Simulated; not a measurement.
# Na4Cd2Sn2Ge, r2SCAN: a self-consistent calculation at fixed positions

Program: an electronic-structure code (development build), plane waves with its own PAW datasets. The cell is a crystal's, with a point defect. It was generated, and needn't be a real material.

## Input

Lengths are in Å, energies in eV and positions fractional. Keys for the starting density, mixing and convergence are left out.

```yaml
crystal:
  lattice:
    - [5.218123, 0.008044, -0.054766]
    - [-2.602096, 4.423624, 0.009645]
    - [-0.110969, -0.041501, 10.699276]
  atoms:
    - { symbol: Na, position: [0.356856, 0.675686, 0.427375] }
    - { symbol: Na, position: [0.663317, 0.3323, 0.911127] }
    - { symbol: Na, position: [0.338683, 0.647943, 0.077252] }
    - { symbol: Na, position: [0.639825, 0.334149, 0.588106] }
    - { symbol: Cd, position: [0.931692, 0.944763, 0.242979] }
    - { symbol: Cd, position: [0.972262, 0.01614, 0.749294] }
    - { symbol: Sn, position: [0.32345, 0.657352, 0.750728] }
    - { symbol: Sn, position: [0.7203, 0.352437, 0.251383] }
    - { symbol: Ge, position: [0.951982, 0.921574, 0.995059] }
kpoints:
  mp_grid: { grid: [4, 4, 2], shift: [0.0, 0.5, 0.5] }
magnetization:
  spin_polarized: false
scf:
  occupations: { method: fermi_dirac }
  lower_state_search: "off"
hamiltonian:
  pseudopotentials: { kind: paw }
  xc: r2scan
basis:
  ecutwfc: 500
```

## Result

- Free energy: -38871.1025 eV per cell, -4319.0114 eV per atom (its zero depends on the PAW datasets)
- Energy extrapolated to zero smearing: -38871.0259 eV per cell
- Valence electrons: 118
- k-points at the start of the run: 16
- Spin: not polarised

Electrons near each atom are the smooth valence density's integral over a sphere (radii in Å: Na 1.40, Cd 1.40, Sn 1.40, Ge 1.40). The spheres may overlap, only waves up to 11 Å⁻¹ are summed, and the values aren't ionic charges.

| Atom | Electrons |
|---|---|
| Na 1 | 8.19 |
| Na 2 | 8.28 |
| Na 3 | 8.26 |
| Na 4 | 8.21 |
| Cd 5 | 18.80 |
| Cd 6 | 18.76 |
| Sn 7 | 12.19 |
| Sn 8 | 12.22 |
| Ge 9 | 12.78 |

Long-wave Fourier components of the smooth valence density, as its integral over the cell times exp(-iG·r), in electrons:

| h k l | d, Å | Re | Im |
|---|---|---|---|
| 0 0 1 | 10.697 | 14.1 | 1.72 |
| 0 0 2 | 5.349 | -29.3 | -0.86 |
| 1 0 0 | 4.501 | 18.2 | 14.1 |
| 1 -1 0 | 4.489 | 18.9 | 5.16 |
| 0 1 0 | 4.428 | 14.3 | 9.51 |
| 1 0 -1 | 4.182 | 1.47 | 5.45 |
| 1 -1 -1 | 4.160 | 17.5 | -2.48 |
| 1 -1 1 | 4.119 | 5.05 | -0.58 |
| 1 0 1 | 4.117 | 23.9 | 1.91 |
| 0 1 -1 | 4.102 | 7.11 | 3.64 |
| 0 1 1 | 4.080 | 12.1 | 6.29 |
| 0 0 3 | 3.566 | 8.42 | 1.00 |
| 1 0 -2 | 3.482 | -19.5 | -7.60 |
| 1 -1 -2 | 3.462 | -13.8 | -4.28 |

This state isn't known to be the ground state.
